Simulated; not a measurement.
# TiK2F6, PBE +U: a self-consistent calculation at fixed positions

Program: an electronic-structure code (development build), plane waves with its own PAW datasets. The cell is a known structure type with other elements put in, then strained and with its atoms displaced. It was generated, and needn't be a real material.

## Input

Lengths are in Å, energies in eV and positions fractional. Keys for the starting density, mixing and convergence are left out.

```yaml
crystal:
  lattice:
    - [6.06666, -0.000221, 0.104038]
    - [-3.033522, 5.308895, -0.001708]
    - [0.083793, 0.04679, 4.862524]
  atoms:
    - { symbol: Ti, position: [0.994179, 0.988793, 0.994991] }
    - { symbol: K, position: [0.669647, 0.333262, 0.315114] }
    - { symbol: K, position: [0.334847, 0.657806, 0.695854] }
    - { symbol: F, position: [0.145705, 0.858123, 0.197244] }
    - { symbol: F, position: [0.13523, 0.285817, 0.202916] }
    - { symbol: F, position: [0.707824, 0.860955, 0.214585] }
    - { symbol: F, position: [0.855052, 0.139758, 0.796964] }
    - { symbol: F, position: [0.298153, 0.155334, 0.784617] }
    - { symbol: F, position: [0.849195, 0.709497, 0.792907] }
kpoints:
  mp_grid: { grid: [4, 4, 4], shift: [0.0, 0.5, 0.0] }
magnetization:
  spin_polarized: true
scf:
  occupations: { method: fermi_dirac }
hamiltonian:
  pseudopotentials: { kind: paw }
  xc: pbe
  hubbard: { projectors: atomic, sites: [{ species: Ti, l: d, u_eff: 6.3 }] }
basis:
  ecutwfc: 420
```

## Result

- Free energy: -10430.6485 eV per cell, -1158.9609 eV per atom (its zero depends on the PAW datasets)
- Energy extrapolated to zero smearing: -10430.6485 eV per cell
- Valence electrons: 72
- k-points at the start of the run: 32
- Spin: collinear, with every site's spin moment under 0.01 μB

Electrons near each atom are the smooth valence density's integral over a sphere (radii in Å: Ti 1.40, K 1.40, F 0.96). The spheres may overlap, only waves up to 11 Å⁻¹ are summed, and the values aren't ionic charges.

| Atom | Electrons |
|---|---|
| Ti 1 | 12.97 |
| K 2 | 7.77 |
| K 3 | 7.77 |
| F 4 | 6.76 |
| F 5 | 6.73 |
| F 6 | 6.76 |
| F 7 | 6.76 |
| F 8 | 6.74 |
| F 9 | 6.76 |

Eigenvalues of the Hubbard occupation matrices (spin up; spin down):

- Ti 1 3d: 0.25 0.26 0.27 0.46 0.47; 0.25 0.26 0.27 0.46 0.47

Long-wave Fourier components of the smooth valence density, as its integral over the cell times exp(-iG·r), in electrons:

| h k l | d, Å | Re | Im |
|---|---|---|---|
| 0 1 0 | 5.308 | 15.3 | -0.01 |
| 1 -1 0 | 5.267 | 15.7 | 0.56 |
| 1 0 0 | 5.264 | 15.1 | 0.86 |
| 0 0 1 | 4.860 | 14.7 | 0.57 |
| 1 0 1 | 3.643 | 16.3 | -0.76 |
| 0 1 1 | 3.619 | 11.0 | 0.29 |
| 1 -1 1 | 3.608 | 10.6 | 1.35 |
| 0 1 -1 | 3.551 | 15.3 | 1.50 |
| 1 -1 -1 | 3.536 | 14.6 | -1.24 |
| 1 0 -1 | 3.503 | 10.9 | 0.33 |
| 1 -2 0 | 3.057 | 8.24 | -0.57 |
| 1 1 0 | 3.056 | 7.96 | 1.04 |
| 2 -1 0 | 3.032 | 7.82 | 0.35 |
| 0 2 0 | 2.654 | -11.7 | 0.67 |

This state isn't known to be the ground state.
